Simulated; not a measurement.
# RbF6PbCs2, PBEsol with spin-orbit coupling: a self-consistent calculation at fixed positions

Program: an electronic-structure code (development build), plane waves with its own PAW datasets. The cell is a known structure type with other elements put in, at an estimated volume. It was generated, and needn't be a real material.

## Input

Lengths are in Å, energies in eV and positions fractional. Keys for the starting density, mixing and convergence are left out.

```yaml
crystal:
  lattice:
    - [0.0, 4.806506, 4.806506]
    - [4.806506, 0.0, 4.806506]
    - [4.806506, 4.806506, 0.0]
  atoms:
    - { symbol: Rb, position: [0.5, 0.5, 0.5] }
    - { symbol: F, position: [0.77, 0.23, 0.23] }
    - { symbol: F, position: [0.23, 0.77, 0.23] }
    - { symbol: F, position: [0.23, 0.77, 0.77] }
    - { symbol: F, position: [0.77, 0.23, 0.77] }
    - { symbol: F, position: [0.23, 0.23, 0.77] }
    - { symbol: F, position: [0.77, 0.77, 0.23] }
    - { symbol: Pb, position: [0.0, 0.0, 0.0] }
    - { symbol: Cs, position: [0.25, 0.25, 0.25] }
    - { symbol: Cs, position: [0.75, 0.75, 0.75] }
kpoints:
  mp_grid: { grid: [3, 3, 3], shift: [0.0, 0.0, 0.0] }
magnetization:
  noncollinear: true
  spin_orbit: true
scf:
  occupations: { method: fermi_dirac }
hamiltonian:
  pseudopotentials: { kind: paw_fr }
  xc: pbesol
basis:
  ecutwfc: 420
```

## Result

- Free energy: -31000.5631 eV per cell, -3100.0563 eV per atom (its zero depends on the PAW datasets)
- Energy extrapolated to zero smearing: -31000.4988 eV per cell
- Valence electrons: 83
- k-points at the start of the run: 4
- Spin: spinor wavefunctions, with every site's spin moment under 0.01 μB

Electrons near each atom are the smooth valence density's integral over a sphere (radii in Å: Rb 1.40, F 0.96, Pb 1.40, Cs 1.40). The spheres may overlap, only waves up to 11 Å⁻¹ are summed, and the values aren't ionic charges.

| Atom | Electrons |
|---|---|
| Rb 1 | 7.54 |
| F 2 | 6.66 |
| F 3 | 6.66 |
| F 4 | 6.66 |
| F 5 | 6.66 |
| F 6 | 6.66 |
| F 7 | 6.66 |
| Pb 8 | 12.04 |
| Cs 9 | 6.67 |
| Cs 10 | 6.67 |

Long-wave Fourier components of the smooth valence density, as its integral over the cell times exp(-iG·r), in electrons:

| h k l | d, Å | Re | Im |
|---|---|---|---|
| 0 0 1 | 5.550 | 9.20 | 0.00 |
| 0 1 0 | 5.550 | 9.20 | 0.00 |
| 1 0 0 | 5.550 | 9.20 | 0.00 |
| 1 1 1 | 5.550 | 9.20 | 0.00 |
| 0 1 1 | 4.806 | 19.0 | 0.00 |
| 1 0 1 | 4.806 | 19.0 | 0.00 |
| 1 1 0 | 4.806 | 19.0 | 0.00 |
| 1 2 1 | 3.399 | 9.67 | 0.00 |
| 2 1 1 | 3.399 | 9.67 | 0.00 |
| 0 1 -1 | 3.399 | 9.67 | 0.00 |
| 1 0 -1 | 3.399 | 9.67 | 0.00 |
| 1 1 2 | 3.399 | 9.67 | 0.00 |
| 1 -1 0 | 3.399 | 9.67 | 0.00 |
| 0 1 2 | 2.898 | 1.90 | 0.00 |

This state isn't known to be the ground state.
